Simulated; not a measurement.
# Nb6Sb2, r2SCAN: a self-consistent calculation at fixed positions

Program: an electronic-structure code (development build), plane waves with its own PAW datasets. The cell is a known structure type with other elements put in, at an estimated volume. It was generated, and needn't be a real material.

## Input

Lengths are in Å, energies in eV and positions fractional. Keys for the starting density, mixing and convergence are left out.

```yaml
crystal:
  lattice:
    - [5.267329, 0.0, 0.0]
    - [0.0, 5.267329, 0.0]
    - [0.0, 0.0, 5.267329]
  atoms:
    - { symbol: Nb, position: [0.25, 0.0, 0.5] }
    - { symbol: Nb, position: [0.5, 0.75, 0.0] }
    - { symbol: Nb, position: [0.75, 0.0, 0.5] }
    - { symbol: Nb, position: [0.5, 0.25, 0.0] }
    - { symbol: Nb, position: [0.0, 0.5, 0.75] }
    - { symbol: Nb, position: [0.0, 0.5, 0.25] }
    - { symbol: Sb, position: [0.0, 0.0, 0.0] }
    - { symbol: Sb, position: [0.5, 0.5, 0.5] }
kpoints:
  mp_grid: { grid: [4, 4, 4], shift: [0.5, 0.5, 0.5] }
magnetization:
  spin_polarized: false
scf:
  occupations: { method: gaussian, width: 0.171 }
  lower_state_search: "off"
hamiltonian:
  pseudopotentials: { kind: paw }
  xc: r2scan
basis:
  ecutwfc: 500
```

## Result

- Free energy: -40382.9733 eV per cell, -5047.8717 eV per atom (its zero depends on the PAW datasets)
- Energy extrapolated to zero smearing: -40382.9470 eV per cell
- Valence electrons: 108
- k-points at the start of the run: 4
- Spin: not polarised

Electrons near each atom are the smooth valence density's integral over a sphere (radii in Å: Nb 1.40, Sb 1.40). The spheres may overlap, only waves up to 11 Å⁻¹ are summed, and the values aren't ionic charges.

| Atom | Electrons |
|---|---|
| Nb 1 | 11.48 |
| Nb 2 | 11.48 |
| Nb 3 | 11.48 |
| Nb 4 | 11.48 |
| Nb 5 | 11.48 |
| Nb 6 | 11.48 |
| Sb 7 | 13.42 |
| Sb 8 | 13.42 |

Long-wave Fourier components of the smooth valence density, as its integral over the cell times exp(-iG·r), in electrons:

| h k l | d, Å | Re | Im |
|---|---|---|---|
| 0 1 1 | 3.725 | 3.94 | 0.00 |
| 0 1 -1 | 3.725 | 3.94 | 0.00 |
| 1 0 1 | 3.725 | 3.94 | 0.00 |
| 1 0 -1 | 3.725 | 3.94 | 0.00 |
| 1 1 0 | 3.725 | 3.94 | 0.00 |
| 1 -1 0 | 3.725 | 3.94 | 0.00 |
| 0 0 2 | 2.634 | 27.5 | 0.00 |
| 0 2 0 | 2.634 | 27.5 | 0.00 |
| 2 0 0 | 2.634 | 27.5 | 0.00 |
| 0 1 2 | 2.356 | 19.4 | 0.00 |
| 0 1 -2 | 2.356 | 19.4 | 0.00 |
| 0 2 1 | 2.356 | -19.4 | 0.00 |
| 0 2 -1 | 2.356 | -19.4 | 0.00 |
| 1 0 2 | 2.356 | -19.4 | 0.00 |

This state isn't known to be the ground state.
